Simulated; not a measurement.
# Na3O7LaBa2, PBE: a self-consistent calculation at fixed positions

Program: an electronic-structure code (development build), plane waves with its own PAW datasets. The cell is a slab in vacuum. It was generated, and needn't be a real material.

## Input

Lengths are in Å, energies in eV and positions fractional. Keys for the starting density, mixing and convergence are left out.

```yaml
crystal:
  lattice:
    - [5.665298, 0.0, 0.0]
    - [0.317916, 12.203933, 0.0]
    - [0.0, 0.0, 18.50860034]
  atoms:
    - { symbol: Na, position: [0.385641, 0.015509, 0.54268926] }
    - { symbol: O, position: [0.606518, 0.992822, 0.46020126] }
    - { symbol: La, position: [0.865922, 0.508497, 0.53815539] }
    - { symbol: O, position: [0.082395, 0.357735, 0.46521728] }
    - { symbol: O, position: [0.128068, 0.642536, 0.46521259] }
    - { symbol: O, position: [0.637963, 0.36716, 0.45544625] }
    - { symbol: O, position: [0.619873, 0.651428, 0.46335044] }
    - { symbol: Na, position: [0.347917, 0.356636, 0.54263534] }
    - { symbol: Na, position: [0.339034, 0.650105, 0.54455375] }
    - { symbol: O, position: [0.333871, 0.173249, 0.54128268] }
    - { symbol: O, position: [0.319167, 0.850155, 0.53783109] }
    - { symbol: Ba, position: [0.85653, 0.200897, 0.53994955] }
    - { symbol: Ba, position: [0.843783, 0.827934, 0.53551024] }
kpoints:
  mp_grid: { grid: [3, 2, 1], shift: [0.5, 0.5, 0.0] }
magnetization:
  spin_polarized: false
scf:
  occupations: { method: fermi_dirac }
hamiltonian:
  pseudopotentials: { kind: paw }
  xc: pbe
basis:
  ecutwfc: 420
```

## Result

- Free energy: -26570.0459 eV per cell, -2043.8497 eV per atom (its zero depends on the PAW datasets)
- Energy extrapolated to zero smearing: -26569.7635 eV per cell
- Valence electrons: 100
- k-points at the start of the run: 3
- Spin: not polarised

Electrons near each atom are the smooth valence density's integral over a sphere (radii in Å: Na 1.40, O 0.95, La 1.40, Ba 1.40). The spheres may overlap, only waves up to 11 Å⁻¹ are summed, and the values aren't ionic charges.

| Atom | Electrons |
|---|---|
| Na 1 | 9.03 |
| O 2 | 5.33 |
| La 3 | 8.17 |
| O 4 | 5.36 |
| O 5 | 5.36 |
| O 6 | 5.30 |
| O 7 | 5.33 |
| Na 8 | 8.59 |
| Na 9 | 8.81 |
| O 10 | 5.48 |
| O 11 | 5.42 |
| Ba 12 | 7.34 |
| Ba 13 | 7.33 |

Long-wave Fourier components of the smooth valence density, as its integral over the cell times exp(-iG·r), in electrons:

| h k l | d, Å | Re | Im |
|---|---|---|---|
| 0 0 1 | 18.509 | -95.4 | 9.31 |
| 0 1 0 | 12.204 | -7.50 | -0.48 |
| 0 1 1 | 10.188 | 7.68 | 2.83 |
| 0 1 -1 | 10.188 | 6.62 | -2.17 |
| 0 0 2 | 9.254 | 82.6 | -16.8 |
| 0 1 2 | 7.374 | -7.19 | -4.74 |
| 0 1 -2 | 7.374 | -5.25 | 4.87 |
| 0 0 3 | 6.170 | -64.2 | 21.6 |
| 0 2 0 | 6.102 | -2.82 | 1.14 |
| 0 2 1 | 5.795 | 3.44 | -2.31 |
| 0 2 -1 | 5.795 | 1.94 | 0.13 |
| 1 0 0 | 5.663 | -10.6 | -7.29 |
| 0 1 3 | 5.506 | 6.20 | 6.10 |
| 0 1 -3 | 5.506 | 3.67 | -7.27 |

This state isn't known to be the ground state.
